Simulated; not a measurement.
# Ni3TmB2, PBE: a self-consistent calculation at fixed positions

Program: an electronic-structure code (development build), plane waves with its own PAW datasets. The cell is a known structure type with other elements put in, then strained and with its atoms displaced. It was generated, and needn't be a real material.

## Input

Lengths are in Å, energies in eV and positions fractional. Keys for the starting density, mixing and convergence are left out.

```yaml
crystal:
  lattice:
    - [2.797768, 4.567607, -0.160322]
    - [-2.704829, 4.513949, -0.19367]
    - [0.018393, -0.112724, 2.913532]
  atoms:
    - { symbol: Ni, position: [0.489564, 0.505351, 0.51116] }
    - { symbol: Ni, position: [0.506517, 0.974739, 0.476507] }
    - { symbol: Ni, position: [0.992253, 0.49897, 0.499928] }
    - { symbol: Tm, position: [0.001852, 0.992031, 0.00726] }
    - { symbol: B, position: [0.316079, 0.359403, 0.050071] }
    - { symbol: B, position: [0.67201, 0.640426, 0.008646] }
kpoints:
  mp_grid: { grid: [4, 4, 6], shift: [0.0, 0.0, 0.5] }
magnetization:
  spin_polarized: false
scf:
  occupations: { method: fermi_dirac }
  lower_state_search: "off"
hamiltonian:
  pseudopotentials: { kind: paw }
  xc: pbe
basis:
  ecutwfc: 420
```

## Result

- Free energy: -30743.9707 eV per cell, -5123.9951 eV per atom (its zero depends on the PAW datasets)
- Energy extrapolated to zero smearing: -30743.7495 eV per cell
- Valence electrons: 83
- k-points at the start of the run: 48
- Spin: not polarised

Electrons near each atom are the smooth valence density's integral over a sphere (radii in Å: Ni 1.38, Tm 1.40, B 1.15). The spheres may overlap, only waves up to 11 Å⁻¹ are summed, and the values aren't ionic charges.

| Atom | Electrons |
|---|---|
| Ni 1 | 18.22 |
| Ni 2 | 17.85 |
| Ni 3 | 18.02 |
| Tm 4 | 20.99 |
| B 5 | 2.85 |
| B 6 | 2.92 |

Long-wave Fourier components of the smooth valence density, as its integral over the cell times exp(-iG·r), in electrons:

| h k l | d, Å | Re | Im |
|---|---|---|---|
| 1 0 0 | 4.746 | 1.42 | 0.09 |
| 0 1 0 | 4.660 | 0.31 | 3.92 |
| 1 1 0 | 4.530 | 1.54 | -1.56 |
| 0 0 1 | 2.907 | -22.0 | -2.29 |
| 1 -1 0 | 2.751 | 4.28 | 2.51 |
| 2 1 0 | 2.671 | 4.05 | -1.05 |
| 1 2 0 | 2.624 | 4.17 | -1.33 |
| 1 1 -1 | 2.538 | 25.6 | -0.05 |
| 0 1 -1 | 2.525 | 25.4 | 1.54 |
| 1 0 -1 | 2.511 | 25.5 | -0.90 |
| 1 0 1 | 2.447 | 24.9 | 0.04 |
| 0 1 1 | 2.411 | 24.9 | -4.48 |
| 2 0 0 | 2.373 | 47.9 | 1.32 |
| 1 1 1 | 2.364 | 24.5 | 4.22 |

This state isn't known to be the ground state.
